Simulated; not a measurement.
# C6Sc2Al6, r2SCAN: a self-consistent calculation at fixed positions

Program: an electronic-structure code (development build), plane waves with its own PAW datasets. The cell is a slab in vacuum. It was generated, and needn't be a real material.

## Input

Lengths are in Å, energies in eV and positions fractional. Keys for the starting density, mixing and convergence are left out.

```yaml
crystal:
  lattice:
    - [16.397249, 0.0, 0.0]
    - [0.039709, -3.446756, 0.0]
    - [0.0, 0.0, 14.496851]
  atoms:
    - { symbol: C, position: [0.254274, 0.926345, 0.105672] }
    - { symbol: C, position: [0.749661, 0.423909, 0.0357] }
    - { symbol: C, position: [0.591987, 0.931398, 0.10097] }
    - { symbol: C, position: [0.088105, 0.40401, 0.041027] }
    - { symbol: C, position: [0.913538, 0.903906, 0.1043] }
    - { symbol: C, position: [0.414167, 0.431605, 0.034009] }
    - { symbol: Sc, position: [0.003747, 0.392631, 0.173192] }
    - { symbol: Sc, position: [0.503396, 0.409891, 0.178594] }
    - { symbol: Al, position: [0.129488, 0.903278, 0.102957] }
    - { symbol: Al, position: [0.630068, 0.408404, 0.032996] }
    - { symbol: Al, position: [0.371429, 0.928725, 0.100252] }
    - { symbol: Al, position: [0.868255, 0.429232, 0.026859] }
    - { symbol: Al, position: [0.755331, 0.902235, 0.106383] }
    - { symbol: Al, position: [0.252352, 0.423346, 0.035435] }
kpoints:
  mp_grid: { grid: [2, 5, 1], shift: [0.5, 0.5, 0.0] }
magnetization:
  spin_polarized: false
scf:
  occupations: { method: gaussian, width: 0.0299 }
  lower_state_search: "off"
hamiltonian:
  pseudopotentials: { kind: paw }
  xc: r2scan
basis:
  ecutwfc: 500
```

## Result

- Free energy: -9019.5011 eV per cell, -644.2501 eV per atom (its zero depends on the PAW datasets)
- Energy extrapolated to zero smearing: -9019.4977 eV per cell
- Valence electrons: 64
- k-points at the start of the run: 5
- Spin: not polarised

Electrons near each atom are the smooth valence density's integral over a sphere (radii in Å: C 1.06, Sc 1.40, Al 1.40). The spheres may overlap, only waves up to 11 Å⁻¹ are summed, and the values aren't ionic charges.

| Atom | Electrons |
|---|---|
| C 1 | 3.89 |
| C 2 | 3.93 |
| C 3 | 3.56 |
| C 4 | 3.49 |
| C 5 | 3.50 |
| C 6 | 3.42 |
| Sc 7 | 9.45 |
| Sc 8 | 9.36 |
| Al 9 | 2.52 |
| Al 10 | 2.39 |
| Al 11 | 2.59 |
| Al 12 | 2.27 |
| Al 13 | 2.28 |
| Al 14 | 2.28 |

Long-wave Fourier components of the smooth valence density, as its integral over the cell times exp(-iG·r), in electrons:

| h k l | d, Å | Re | Im |
|---|---|---|---|
| 1 0 0 | 16.396 | -0.05 | 0.06 |
| 0 0 1 | 14.497 | 45.6 | -35.5 |
| 1 0 1 | 10.861 | -0.37 | 0.26 |
| 1 0 -1 | 10.861 | 0.71 | 0.29 |
| 2 0 0 | 8.198 | 13.5 | -0.62 |
| 0 0 2 | 7.248 | 9.64 | -40.9 |
| 2 0 1 | 7.136 | 3.08 | -14.7 |
| 2 0 -1 | 7.136 | 4.69 | 14.3 |
| 1 0 2 | 6.630 | -0.47 | 0.16 |
| 1 0 -2 | 6.630 | 0.85 | 1.31 |
| 3 0 0 | 5.465 | 0.39 | -0.56 |
| 2 0 2 | 5.430 | -13.6 | -10.6 |
| 2 0 -2 | 5.430 | -12.0 | 11.8 |
| 3 0 1 | 5.114 | 3.22 | -1.91 |

This state isn't known to be the ground state.
